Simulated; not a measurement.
# Zn2Br4, a composed functional: a self-consistent calculation at fixed positions

Program: an electronic-structure code (development build), plane waves with its own PAW datasets. The cell is strained, with displaced atoms. It was generated, and needn't be a real material.

## Input

Lengths are in Å, energies in eV and positions fractional. Keys for the starting density, mixing and convergence are left out.

```yaml
crystal:
  lattice:
    - [5.97084, 3.213112, -0.162626]
    - [-2.118248, 3.43476, -0.114204]
    - [0.025423, -2.485188, 6.534941]
  atoms:
    - { symbol: Zn, position: [0.053026, 0.029059, 0.011365] }
    - { symbol: Zn, position: [0.50139, 0.498886, 0.003483] }
    - { symbol: Br, position: [0.131915, 0.387119, 0.709804] }
    - { symbol: Br, position: [0.588776, 0.863421, 0.728171] }
    - { symbol: Br, position: [0.38598, 0.197625, 0.280465] }
    - { symbol: Br, position: [0.854281, 0.650558, 0.208297] }
kpoints:
  mp_grid: { grid: [2, 3, 2], shift: [0, 0, 0] }
magnetization:
  spin_polarized: false
scf:
  occupations: { method: fermi_dirac, width: 0.1319 }
hamiltonian:
  pseudopotentials: { kind: paw }
  xc:
    exchange: pbe
    correlation: pbe
    exx: { coeff: 0.363, omega: 0.143 }
basis:
  ecutwfc: 420
```

## Result

The hybrid ran on the mesh above. Its free energy and density were then corrected to a 3×5×3 mesh, by adding the change that a PBE run showed between the two meshes.

- Free energy: -17785.8276 eV per cell, -2964.3046 eV per atom (its zero depends on the PAW datasets)
- Valence electrons: 52
- k-points at the start of the run: 8
- Spin: not polarised

Electrons near each atom are the smooth valence density's integral over a sphere (radii in Å: Zn 1.40, Br 1.40). The spheres may overlap, only waves up to 11 Å⁻¹ are summed, and the values aren't ionic charges.

| Atom | Electrons |
|---|---|
| Zn 1 | 10.62 |
| Zn 2 | 10.73 |
| Br 3 | 5.99 |
| Br 4 | 6.03 |
| Br 5 | 6.04 |
| Br 6 | 6.07 |

Long-wave Fourier components of the smooth valence density, as its integral over the cell times exp(-iG·r), in electrons:

| h k l | d, Å | Re | Im |
|---|---|---|---|
| 1 0 0 | 6.606 | -2.51 | -3.80 |
| 0 0 1 | 6.437 | 19.6 | -0.76 |
| 1 0 -1 | 5.218 | -0.69 | -0.23 |
| 1 0 1 | 4.175 | 1.61 | -1.71 |
| 0 1 -1 | 3.906 | 0.56 | -0.15 |
| 0 1 0 | 3.778 | -1.60 | -1.81 |
| 1 -1 0 | 3.479 | 19.4 | -1.09 |
| 1 -1 1 | 3.363 | 4.43 | -6.84 |
| 1 1 -1 | 3.361 | 15.3 | -3.53 |
| 2 0 0 | 3.303 | 16.2 | -5.35 |
| 2 0 -1 | 3.242 | 3.14 | -5.02 |
| 0 0 2 | 3.219 | 5.39 | -4.50 |
| 1 0 -2 | 3.181 | -0.23 | 0.46 |
| 1 1 0 | 3.110 | 4.27 | -3.17 |

This state isn't known to be the ground state.
